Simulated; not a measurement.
# O6La2RhDy, PBE: a self-consistent calculation at fixed positions

Program: an electronic-structure code (development build), plane waves with its own PAW datasets. The cell is a known structure type with other elements put in, then strained and with its atoms displaced. It was generated, and needn't be a real material.

## Input

Lengths are in Å, energies in eV and positions fractional. Keys for the starting density, mixing and convergence are left out.

```yaml
crystal:
  lattice:
    - [-0.006407, 4.141869, 4.128538]
    - [4.114279, 0.002364, 4.119768]
    - [4.11555, 4.134369, 0.001093]
  atoms:
    - { symbol: O, position: [0.732691, 0.242301, 0.254905] }
    - { symbol: O, position: [0.258358, 0.766049, 0.246658] }
    - { symbol: O, position: [0.243273, 0.760079, 0.737552] }
    - { symbol: O, position: [0.738533, 0.26283, 0.736298] }
    - { symbol: O, position: [0.251625, 0.25092, 0.746455] }
    - { symbol: O, position: [0.732787, 0.759461, 0.253] }
    - { symbol: La, position: [0.257073, 0.246016, 0.244362] }
    - { symbol: La, position: [0.740652, 0.757967, 0.762896] }
    - { symbol: Rh, position: [0.015289, 0.990014, 0.999436] }
    - { symbol: Dy, position: [0.51207, 0.488945, 0.489312] }
kpoints:
  mp_grid: { grid: [4, 4, 4], shift: [0.5, 0.5, 0.0] }
magnetization:
  spin_polarized: false
scf:
  occupations: { method: fermi_dirac }
  lower_state_search: "off"
hamiltonian:
  pseudopotentials: { kind: paw }
  xc: pbe
basis:
  ecutwfc: 420
```

## Result

- Free energy: -32917.7293 eV per cell, -3291.7729 eV per atom (its zero depends on the PAW datasets)
- Energy extrapolated to zero smearing: -32917.3497 eV per cell
- Valence electrons: 95
- k-points at the start of the run: 32
- Spin: not polarised

Electrons near each atom are the smooth valence density's integral over a sphere (radii in Å: O 0.95, La 1.40, Rh 1.40, Dy 1.40). The spheres may overlap, only waves up to 11 Å⁻¹ are summed, and the values aren't ionic charges.

| Atom | Electrons |
|---|---|
| O 1 | 5.69 |
| O 2 | 5.67 |
| O 3 | 5.65 |
| O 4 | 5.67 |
| O 5 | 5.67 |
| O 6 | 5.67 |
| La 7 | 8.01 |
| La 8 | 8.01 |
| Rh 9 | 16.51 |
| Dy 10 | 19.07 |

Long-wave Fourier components of the smooth valence density, as its integral over the cell times exp(-iG·r), in electrons:

| h k l | d, Å | Re | Im |
|---|---|---|---|
| 1 0 0 | 4.773 | -4.82 | -0.17 |
| 1 1 1 | 4.763 | -3.87 | -1.29 |
| 0 0 1 | 4.762 | -2.71 | -1.08 |
| 0 1 0 | 4.760 | -0.81 | -0.28 |
| 1 0 1 | 4.137 | 26.7 | -0.21 |
| 1 1 0 | 4.124 | 26.5 | -0.77 |
| 0 1 1 | 4.118 | 26.5 | 2.48 |
| 2 1 1 | 2.924 | 21.5 | -0.60 |
| 1 -1 0 | 2.920 | 21.3 | -4.22 |
| 0 1 -1 | 2.917 | 21.5 | 2.05 |
| 1 1 2 | 2.917 | 21.5 | -0.16 |
| 1 0 -1 | 2.917 | 21.4 | -3.86 |
| 1 2 1 | 2.911 | 21.3 | -0.01 |
| 2 0 1 | 2.496 | -1.48 | -0.75 |

This state isn't known to be the ground state.
